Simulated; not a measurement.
# Rb2Sc2S4, PBE: a self-consistent calculation at fixed positions

Program: an electronic-structure code (development build), plane waves with its own PAW datasets. The cell is strained, with displaced atoms. It was generated, and needn't be a real material.

## Input

Lengths are in Å, energies in eV and positions fractional. Keys for the starting density, mixing and convergence are left out.

```yaml
crystal:
  lattice:
    - [5.625848, 3.198124, -0.027369]
    - [-1.90569, 3.25079, -0.037804]
    - [0.025492, -2.238548, 7.505899]
  atoms:
    - { symbol: Rb, position: [0.998813, 0.002283, 0.005128] }
    - { symbol: Rb, position: [0.508666, 0.508149, 0.001954] }
    - { symbol: Sc, position: [0.243321, 0.756696, 0.497931] }
    - { symbol: Sc, position: [0.756765, 0.24305, 0.500365] }
    - { symbol: S, position: [0.115677, 0.350093, 0.675031] }
    - { symbol: S, position: [0.612169, 0.845621, 0.675074] }
    - { symbol: S, position: [0.37608, 0.158636, 0.313727] }
    - { symbol: S, position: [0.883787, 0.65464, 0.309845] }
kpoints:
  mp_grid: { grid: [3, 5, 3], shift: [0.5, 0.0, 0.5] }
magnetization:
  spin_polarized: false
scf:
  occupations: { method: gaussian, width: 0.0902 }
  lower_state_search: "off"
hamiltonian:
  pseudopotentials: { kind: paw }
  xc: pbe
basis:
  ecutwfc: 420
```

## Result

- Free energy: -14428.0566 eV per cell, -1803.5071 eV per atom (its zero depends on the PAW datasets)
- Energy extrapolated to zero smearing: -14428.0566 eV per cell
- Valence electrons: 64
- k-points at the start of the run: 23
- Spin: not polarised

Electrons near each atom are the smooth valence density's integral over a sphere (radii in Å: Rb 1.40, Sc 1.40, S 1.32). The spheres may overlap, only waves up to 11 Å⁻¹ are summed, and the values aren't ionic charges.

| Atom | Electrons |
|---|---|
| Rb 1 | 7.51 |
| Rb 2 | 7.51 |
| Sc 3 | 9.67 |
| Sc 4 | 9.62 |
| S 5 | 5.47 |
| S 6 | 5.44 |
| S 7 | 5.43 |
| S 8 | 5.46 |

Long-wave Fourier components of the smooth valence density, as its integral over the cell times exp(-iG·r), in electrons:

| h k l | d, Å | Re | Im |
|---|---|---|---|
| 0 0 1 | 7.481 | -13.2 | -0.84 |
| 1 0 0 | 6.397 | 0.88 | 0.18 |
| 1 0 -1 | 5.271 | -0.47 | 0.97 |
| 1 0 1 | 4.535 | -0.84 | 0.20 |
| 0 0 2 | 3.741 | 15.5 | -1.10 |
| 0 1 -1 | 3.671 | -0.65 | 0.34 |
| 0 1 0 | 3.636 | 0.48 | 0.21 |
| 1 0 -2 | 3.465 | 0.13 | 0.49 |
| 1 -1 0 | 3.235 | -2.45 | 0.16 |
| 1 1 -1 | 3.213 | -1.80 | -0.34 |
| 2 0 0 | 3.198 | -2.90 | -0.37 |
| 1 -1 1 | 3.155 | 10.7 | -0.91 |
| 2 0 -1 | 3.116 | 10.8 | -0.27 |
| 1 1 0 | 3.092 | 10.5 | -0.53 |

This state isn't known to be the ground state.
